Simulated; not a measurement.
# SbMn2Na3O5Ni, a composed functional: a self-consistent calculation at fixed positions

Program: an electronic-structure code (development build), plane waves with its own PAW datasets. The cell is a crystal's, with a point defect. It was generated, and needn't be a real material.

## Input

Lengths are in Å, energies in eV and positions fractional. Keys for the starting density, mixing and convergence are left out.

```yaml
crystal:
  lattice:
    - [2.76833, 4.883483, -0.017925]
    - [2.773147, -4.886272, 0.013963]
    - [1.879269, 0.017213, -5.49137]
  atoms:
    - { symbol: Sb, position: [0.960145, 0.967525, 0.005844] }
    - { symbol: Mn, position: [0.668347, 0.30593, 0.970089] }
    - { symbol: Mn, position: [0.376914, 0.698266, 0.973682] }
    - { symbol: Na, position: [0.488986, 0.541116, 0.521302] }
    - { symbol: Na, position: [0.88019, 0.160632, 0.533696] }
    - { symbol: Na, position: [0.166527, 0.855572, 0.505315] }
    - { symbol: O, position: [0.642725, 0.947719, 0.187303] }
    - { symbol: O, position: [0.083684, 0.342567, 0.810107] }
    - { symbol: O, position: [0.354286, 0.050356, 0.801364] }
    - { symbol: O, position: [0.983769, 0.643504, 0.236212] }
    - { symbol: O, position: [0.75424, 0.760071, 0.838051] }
    - { symbol: Ni, position: [0.247711, 0.23832, 0.18523] }
kpoints:
  mp_grid: { grid: [4, 4, 4], shift: [0.5, 0.5, 0.5] }
magnetization:
  spin_polarized: false
scf:
  occupations: { method: fermi_dirac }
  lower_state_search: "off"
hamiltonian:
  pseudopotentials: { kind: paw }
  xc:
    exchange: { pbe: { weight: 1.0, kappa: 1.202, mu: 0.1406 } }
    correlation: { pbe: { weight: 1.0, beta: 0.089 } }
basis:
  ecutwfc: 420
```

## Result

- Free energy: -27172.3411 eV per cell, -2264.3618 eV per atom (its zero depends on the PAW datasets)
- Energy extrapolated to zero smearing: -27172.1531 eV per cell
- Valence electrons: 120
- k-points at the start of the run: 32
- Spin: not polarised

Electrons near each atom are the smooth valence density's integral over a sphere (radii in Å: Sb 1.40, Mn 1.40, Na 1.40, O 0.95, Ni 1.38). The spheres may overlap, only waves up to 11 Å⁻¹ are summed, and the values aren't ionic charges.

| Atom | Electrons |
|---|---|
| Sb 1 | 14.83 |
| Mn 2 | 14.36 |
| Mn 3 | 14.60 |
| Na 4 | 8.44 |
| Na 5 | 8.55 |
| Na 6 | 8.56 |
| O 7 | 5.73 |
| O 8 | 5.71 |
| O 9 | 5.62 |
| O 10 | 5.53 |
| O 11 | 5.89 |
| Ni 12 | 18.11 |

Long-wave Fourier components of the smooth valence density, as its integral over the cell times exp(-iG·r), in electrons:

| h k l | d, Å | Re | Im |
|---|---|---|---|
| 0 0 1 | 5.490 | 30.4 | -3.59 |
| 1 -1 0 | 4.885 | 15.5 | 5.26 |
| 0 1 0 | 4.625 | 9.62 | -6.92 |
| 1 0 0 | 4.613 | 1.45 | -9.82 |
| 1 0 1 | 4.175 | -14.9 | -1.21 |
| 0 1 1 | 4.166 | -2.00 | -5.60 |
| 1 -1 1 | 3.661 | -0.56 | -7.95 |
| 1 -1 -1 | 3.638 | 4.82 | 10.2 |
| 0 1 -1 | 3.127 | 8.87 | -2.00 |
| 1 0 -1 | 3.116 | 3.09 | 5.29 |
| 1 -2 0 | 2.770 | 6.88 | 3.70 |
| 2 -1 0 | 2.762 | 4.21 | -11.5 |
| 0 0 2 | 2.745 | 20.3 | -2.76 |
| 1 1 1 | 2.735 | 4.16 | 16.8 |

This state isn't known to be the ground state.
